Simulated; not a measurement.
# LuI, a composed functional: a self-consistent calculation at fixed positions

Program: an electronic-structure code (development build), plane waves with its own PAW datasets. The cell is a known structure type with other elements put in, then strained and with its atoms displaced. It was generated, and needn't be a real material.

## Input

Lengths are in Å, energies in eV and positions fractional. Keys for the starting density, mixing and convergence are left out.

```yaml
crystal:
  lattice:
    - [0.061319, 3.248087, 3.345876]
    - [3.381128, 0.09207, 3.315125]
    - [3.441438, 3.277647, 0.031759]
  atoms:
    - { symbol: Lu, position: [0.979908, 0.010842, 0.002506] }
    - { symbol: I, position: [0.504941, 0.508221, 0.499389] }
kpoints:
  mp_grid: { grid: [3, 3, 3], shift: [0, 0, 0] }
magnetization:
  spin_polarized: false
scf:
  occupations: { method: gaussian, width: 0.0373 }
hamiltonian:
  pseudopotentials: { kind: paw }
  xc:
    exchange: pbe
    correlation: pbe
    exx: { coeff: 0.472, omega: 0.242 }
basis:
  ecutwfc: 420
```

## Result

The hybrid ran on the mesh above. Its free energy and density were then corrected to a 5×5×5 mesh, by adding the change that a PBE run showed between the two meshes.

- Free energy: -22253.7766 eV per cell, -11126.8883 eV per atom (its zero depends on the PAW datasets)
- Valence electrons: 42
- k-points at the start of the run: 14
- Spin: not polarised

Electrons near each atom are the smooth valence density's integral over a sphere (radii in Å: Lu 1.40, I 1.40). The spheres may overlap, only waves up to 11 Å⁻¹ are summed, and the values aren't ionic charges.

| Atom | Electrons |
|---|---|
| Lu 1 | 22.59 |
| I 2 | 15.09 |

Long-wave Fourier components of the smooth valence density, as its integral over the cell times exp(-iG·r), in electrons:

| h k l | d, Å | Re | Im |
|---|---|---|---|
| 1 1 1 | 3.885 | 7.23 | 1.79 |
| 0 0 1 | 3.834 | 7.22 | -0.35 |
| 1 0 0 | 3.789 | 7.00 | 2.80 |
| 0 1 0 | 3.741 | 7.10 | -0.68 |
| 0 1 1 | 3.379 | 29.0 | -2.04 |
| 1 1 0 | 3.314 | 28.8 | 0.15 |
| 1 0 1 | 3.215 | 28.3 | 1.67 |
| 1 1 2 | 2.373 | 22.7 | -0.21 |
| 1 0 -1 | 2.366 | 22.5 | 1.80 |
| 1 2 1 | 2.366 | 22.6 | -1.41 |
| 2 1 1 | 2.330 | 22.0 | 1.57 |
| 1 -1 0 | 2.287 | 21.6 | 2.91 |
| 0 1 -1 | 2.286 | 21.8 | -1.17 |
| 1 2 2 | 2.050 | 6.32 | 0.33 |

This state isn't known to be the ground state.
